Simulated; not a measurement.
# H4Rb2C2, a composed functional: a self-consistent calculation at fixed positions

Program: an electronic-structure code (development build), plane waves with its own PAW datasets. The cell is a known structure type with other elements put in, at an estimated volume. It was generated, and needn't be a real material.

## Input

Lengths are in Å, energies in eV and positions fractional. Keys for the starting density, mixing and convergence are left out.

```yaml
crystal:
  lattice:
    - [4.77073, 0.0, 0.0]
    - [0.0, 4.061258, 0.0]
    - [-0.654202, 0.0, 6.440527]
  atoms:
    - { symbol: H, position: [0.29, 0.04, 0.88] }
    - { symbol: H, position: [0.71, 0.54, 0.12] }
    - { symbol: H, position: [0.71, 0.96, 0.12] }
    - { symbol: H, position: [0.29, 0.46, 0.88] }
    - { symbol: Rb, position: [0.228, 0.25, 0.295] }
    - { symbol: Rb, position: [0.772, 0.75, 0.705] }
    - { symbol: C, position: [0.289, 0.25, 0.778] }
    - { symbol: C, position: [0.711, 0.75, 0.222] }
kpoints:
  mp_grid: { grid: [2, 3, 2], shift: [0, 0, 0] }
magnetization:
  spin_polarized: false
scf:
  occupations: { method: fermi_dirac }
hamiltonian:
  pseudopotentials: { kind: paw }
  xc:
    exchange: pbe
    correlation: pbe
    exx: { coeff: 0.223, omega: 0.244 }
basis:
  ecutwfc: 420
```

## Result

The hybrid ran on the mesh above. Its free energy and density were then corrected to a 4×5×3 mesh, by adding the change that a PBE run showed between the two meshes.

- Free energy: -7100.2742 eV per cell, -887.5343 eV per atom (its zero depends on the PAW datasets)
- Valence electrons: 30
- k-points at the start of the run: 8
- Spin: not polarised

Electrons near each atom are the smooth valence density's integral over a sphere (radii in Å: H 0.66, Rb 1.40, C 1.06). The spheres may overlap, only waves up to 11 Å⁻¹ are summed, and the values aren't ionic charges.

| Atom | Electrons |
|---|---|
| H 1 | 0.91 |
| H 2 | 0.91 |
| H 3 | 0.91 |
| H 4 | 0.91 |
| Rb 5 | 7.48 |
| Rb 6 | 7.48 |
| C 7 | 3.96 |
| C 8 | 3.96 |

Long-wave Fourier components of the smooth valence density, as its integral over the cell times exp(-iG·r), in electrons:

| h k l | d, Å | Re | Im |
|---|---|---|---|
| 0 0 1 | 6.441 | -0.33 | 0.00 |
| 1 0 0 | 4.746 | -0.76 | 0.00 |
| 1 0 -1 | 4.020 | 1.47 | 0.00 |
| 1 0 1 | 3.649 | -3.46 | 0.00 |
| 0 1 1 | 3.435 | -3.35 | 0.00 |
| 0 1 -1 | 3.435 | 3.35 | 0.00 |
| 0 0 2 | 3.220 | -12.4 | 0.00 |
| 1 1 0 | 3.086 | -14.3 | 0.00 |
| 1 -1 0 | 3.086 | 14.3 | 0.00 |
| 1 1 -1 | 2.857 | 3.29 | 0.00 |
| 1 -1 -1 | 2.857 | -3.29 | 0.00 |
| 1 0 -2 | 2.800 | -7.51 | 0.00 |
| 1 1 1 | 2.714 | -1.17 | 0.00 |
| 1 -1 1 | 2.714 | 1.17 | 0.00 |

This state isn't known to be the ground state.
